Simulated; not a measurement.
# Pt3V4, PBE: a self-consistent calculation at fixed positions

Program: an electronic-structure code (development build), plane waves with its own PAW datasets. The cell is a crystal's, with a point defect. It was generated, and needn't be a real material.

## Input

Lengths are in Å, energies in eV and positions fractional. Keys for the starting density, mixing and convergence are left out.

```yaml
crystal:
  lattice:
    - [3.793336, -0.034403, -4.00222]
    - [-0.040557, 3.864418, -0.006043]
    - [3.678555, -0.046711, 3.88951]
  atoms:
    - { symbol: Pt, position: [0.022164, 0.029268, 0.979044] }
    - { symbol: Pt, position: [0.249915, 0.550501, 0.253564] }
    - { symbol: Pt, position: [0.75594, 0.480251, 0.732288] }
    - { symbol: V, position: [0.235703, 0.536565, 0.726482] }
    - { symbol: V, position: [0.753137, 0.501544, 0.23355] }
    - { symbol: V, position: [0.054132, 0.975326, 0.489494] }
    - { symbol: V, position: [0.473701, 0.984833, 0.992908] }
kpoints:
  mp_grid: { grid: [3, 5, 4], shift: [0.0, 0.5, 0.0] }
magnetization:
  spin_polarized: false
scf:
  occupations: { method: fermi_dirac }
  lower_state_search: "off"
hamiltonian:
  pseudopotentials: { kind: paw }
  xc: pbe
basis:
  ecutwfc: 420
```

## Result

- Free energy: -49218.8181 eV per cell, -7031.2597 eV per atom (its zero depends on the PAW datasets)
- Energy extrapolated to zero smearing: -49218.6754 eV per cell
- Valence electrons: 106
- k-points at the start of the run: 31
- Spin: not polarised

Electrons near each atom are the smooth valence density's integral over a sphere (radii in Å: Pt 1.40, V 1.40). The spheres may overlap, only waves up to 11 Å⁻¹ are summed, and the values aren't ionic charges.

| Atom | Electrons |
|---|---|
| Pt 1 | 17.28 |
| Pt 2 | 17.26 |
| Pt 3 | 17.02 |
| V 4 | 12.49 |
| V 5 | 12.09 |
| V 6 | 12.48 |
| V 7 | 12.23 |

Long-wave Fourier components of the smooth valence density, as its integral over the cell times exp(-iG·r), in electrons:

| h k l | d, Å | Re | Im |
|---|---|---|---|
| 1 0 0 | 5.506 | 16.4 | -7.67 |
| 0 0 1 | 5.345 | 12.4 | 1.66 |
| 1 0 -1 | 3.945 | 0.83 | -0.74 |
| 0 1 0 | 3.864 | -12.4 | 4.90 |
| 1 0 1 | 3.734 | -12.5 | 2.91 |
| 1 -1 0 | 3.183 | 2.05 | -5.09 |
| 0 1 -1 | 3.158 | 9.52 | -3.90 |
| 1 1 0 | 3.143 | 16.3 | -7.97 |
| 0 1 1 | 3.105 | 16.0 | -1.65 |
| 1 1 -1 | 2.765 | -10.4 | -4.38 |
| 1 -1 -1 | 2.755 | -7.91 | 2.91 |
| 2 0 0 | 2.753 | -12.3 | -5.55 |
| 1 -1 1 | 2.714 | -0.19 | 2.18 |
| 0 0 2 | 2.672 | -9.18 | -1.29 |

This state isn't known to be the ground state.
